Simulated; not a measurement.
# CsPbMo3, PBEsol with spin-orbit coupling: a self-consistent calculation at fixed positions

Program: an electronic-structure code (development build), plane waves with its own PAW datasets. The cell is a known structure type with other elements put in, at an estimated volume. It was generated, and needn't be a real material.

## Input

Lengths are in Å, energies in eV and positions fractional. Keys for the starting density, mixing and convergence are left out.

```yaml
crystal:
  lattice:
    - [5.22581454, 0.0, 0.0]
    - [0.0, 5.22581454, 0.0]
    - [0.0, 0.0, 5.22581454]
  atoms:
    - { symbol: Cs, position: [0.0, 0.0, 0.0] }
    - { symbol: Pb, position: [0.5, 0.5, 0.5] }
    - { symbol: Mo, position: [0.5, 0.5, 0.0], spin: 2, spin_axis: [-0.54869, 0.72246, 0.4207] }
    - { symbol: Mo, position: [0.0, 0.5, 0.5], spin: 2, spin_axis: [-0.54869, 0.72246, 0.4207] }
    - { symbol: Mo, position: [0.5, 0.0, 0.5], spin: 2, spin_axis: [-0.54869, 0.72246, 0.4207] }
kpoints:
  mp_grid: { grid: [4, 4, 4], shift: [0.5, 0.5, 0.5] }
magnetization:
  noncollinear: true
  spin_orbit: true
scf:
  occupations: { method: fermi_dirac, width: 0.0141 }
hamiltonian:
  pseudopotentials: { kind: paw_fr }
  xc: pbesol
basis:
  ecutwfc: 420
```

## Result

- Free energy: -32065.9145 eV per cell, -6413.1829 eV per atom (its zero depends on the PAW datasets)
- Energy extrapolated to zero smearing: -32065.9139 eV per cell
- Valence electrons: 65
- k-points at the start of the run: 32
- Spin: spinor wavefunctions
- Total spin moment of the cell: about (0.0, 0.0, 0.0) μB

Electrons near each atom are the smooth valence density's integral over a sphere (radii in Å: Cs 1.40, Pb 1.40, Mo 1.40). The spheres may overlap, only waves up to 11 Å⁻¹ are summed, and the values aren't ionic charges. The spin moments are the program's own, under a smooth weight round each atom that overlaps its neighbours', so an atom can show some of a neighbour's spin and they needn't add up to the total.

| Atom | Electrons | Spin moment (x, y, z), μB |
|---|---|---|
| Cs 1 | 6.68 | 0.00, 0.00, 0.00 |
| Pb 2 | 12.76 | 0.00, 0.00, 0.00 |
| Mo 3 | 12.38 | 0.80, -0.80, 1.63 |
| Mo 4 | 12.38 | -1.62, -0.81, -0.80 |
| Mo 5 | 12.38 | 0.81, 1.62, -0.81 |

Long-wave Fourier components of the smooth valence density, as its integral over the cell times exp(-iG·r), in electrons:

| h k l | d, Å | Re | Im |
|---|---|---|---|
| 0 0 1 | 5.226 | -16.4 | 0.00 |
| 0 1 0 | 5.226 | -16.4 | 0.00 |
| 1 0 0 | 5.226 | -16.4 | 0.00 |
| 0 1 1 | 3.695 | 4.08 | 0.00 |
| 0 1 -1 | 3.695 | 4.08 | 0.00 |
| 1 0 1 | 3.695 | 4.08 | 0.00 |
| 1 0 -1 | 3.695 | 4.08 | 0.00 |
| 1 1 0 | 3.695 | 4.08 | 0.00 |
| 1 -1 0 | 3.695 | 4.08 | 0.00 |
| 1 1 1 | 3.017 | 18.6 | 0.00 |
| 1 1 -1 | 3.017 | 18.6 | 0.00 |
| 1 -1 1 | 3.017 | 18.6 | 0.00 |
| 1 -1 -1 | 3.017 | 18.6 | 0.00 |
| 0 0 2 | 2.613 | 28.2 | 0.00 |

This state isn't known to be the ground state.
